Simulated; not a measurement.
# Sr2F12Pb2, a composed functional: a self-consistent calculation at fixed positions

Program: an electronic-structure code (development build), plane waves with its own PAW datasets. The cell is disordered. It was generated, and needn't be a real material.

## Input

Lengths are in Å, energies in eV and positions fractional. Keys for the starting density, mixing and convergence are left out.

```yaml
crystal:
  lattice:
    - [7.027827, 0.267639, 0.117611]
    - [-1.817512, 6.242692, -0.752318]
    - [0.179723, -0.170401, 6.252539]
  atoms:
    - { symbol: Sr, position: [0.172684, 0.235925, 0.701712] }
    - { symbol: Sr, position: [0.69603, 0.382208, 0.990992] }
    - { symbol: F, position: [0.194528, 0.575061, 0.332738] }
    - { symbol: F, position: [0.261938, 0.809641, 0.890909] }
    - { symbol: F, position: [0.508461, 0.945236, 0.758367] }
    - { symbol: F, position: [0.43041, 0.773101, 0.478823] }
    - { symbol: F, position: [0.319274, 0.084902, 0.076692] }
    - { symbol: F, position: [0.596706, 0.002561, 0.221408] }
    - { symbol: F, position: [0.526744, 0.102945, 0.514815] }
    - { symbol: F, position: [0.316215, 0.844471, 0.228745] }
    - { symbol: F, position: [0.350227, 0.578977, 0.059727] }
    - { symbol: F, position: [0.592884, 0.792106, 0.965798] }
    - { symbol: F, position: [0.338217, 0.351061, 0.276394] }
    - { symbol: F, position: [0.841198, 0.23422, 0.413933] }
    - { symbol: Pb, position: [0.946276, 0.937651, 0.140069] }
    - { symbol: Pb, position: [0.782013, 0.750324, 0.589054] }
kpoints:
  mp_grid: { grid: [3, 3, 3], shift: [0.5, 0.0, 0.0] }
magnetization:
  spin_polarized: false
scf:
  occupations: { method: gaussian, width: 0.2253 }
  lower_state_search: "off"
hamiltonian:
  pseudopotentials: { kind: paw }
  xc: { exchange: rpw86, correlation: pbe }
basis:
  ecutwfc: 420
```

## Result

- Free energy: -40904.6946 eV per cell, -2556.5434 eV per atom (its zero depends on the PAW datasets)
- Energy extrapolated to zero smearing: -40904.4792 eV per cell
- Valence electrons: 132
- k-points at the start of the run: 14
- Spin: not polarised

Electrons near each atom are the smooth valence density's integral over a sphere (radii in Å: Sr 1.40, F 0.96, Pb 1.40). The spheres may overlap, only waves up to 11 Å⁻¹ are summed, and the values aren't ionic charges.

| Atom | Electrons |
|---|---|
| Sr 1 | 7.84 |
| Sr 2 | 7.85 |
| F 3 | 6.48 |
| F 4 | 6.52 |
| F 5 | 6.51 |
| F 6 | 6.49 |
| F 7 | 6.53 |
| F 8 | 6.52 |
| F 9 | 6.50 |
| F 10 | 6.45 |
| F 11 | 6.53 |
| F 12 | 6.56 |
| F 13 | 6.51 |
| F 14 | 6.59 |
| Pb 15 | 11.79 |
| Pb 16 | 11.77 |

Long-wave Fourier components of the smooth valence density, as its integral over the cell times exp(-iG·r), in electrons:

| h k l | d, Å | Re | Im |
|---|---|---|---|
| 1 0 0 | 6.823 | -23.5 | -8.52 |
| 0 1 0 | 6.284 | 23.5 | 16.8 |
| 0 0 1 | 6.188 | 5.66 | -17.5 |
| 1 -1 0 | 5.297 | -7.71 | 14.2 |
| 0 1 -1 | 4.761 | 6.09 | 5.95 |
| 1 0 1 | 4.603 | -12.7 | -10.3 |
| 1 0 -1 | 4.564 | 6.00 | -7.77 |
| 1 -1 1 | 4.302 | 10.1 | -3.11 |
| 1 1 0 | 4.153 | -6.51 | -0.88 |
| 0 1 1 | 4.125 | -0.45 | 5.04 |
| 1 -1 -1 | 3.793 | 0.29 | -11.5 |
| 1 1 -1 | 3.600 | -1.35 | 10.5 |
| 2 0 0 | 3.411 | -13.5 | 13.8 |
| 2 -1 0 | 3.353 | 26.0 | 1.09 |

This state isn't known to be the ground state.
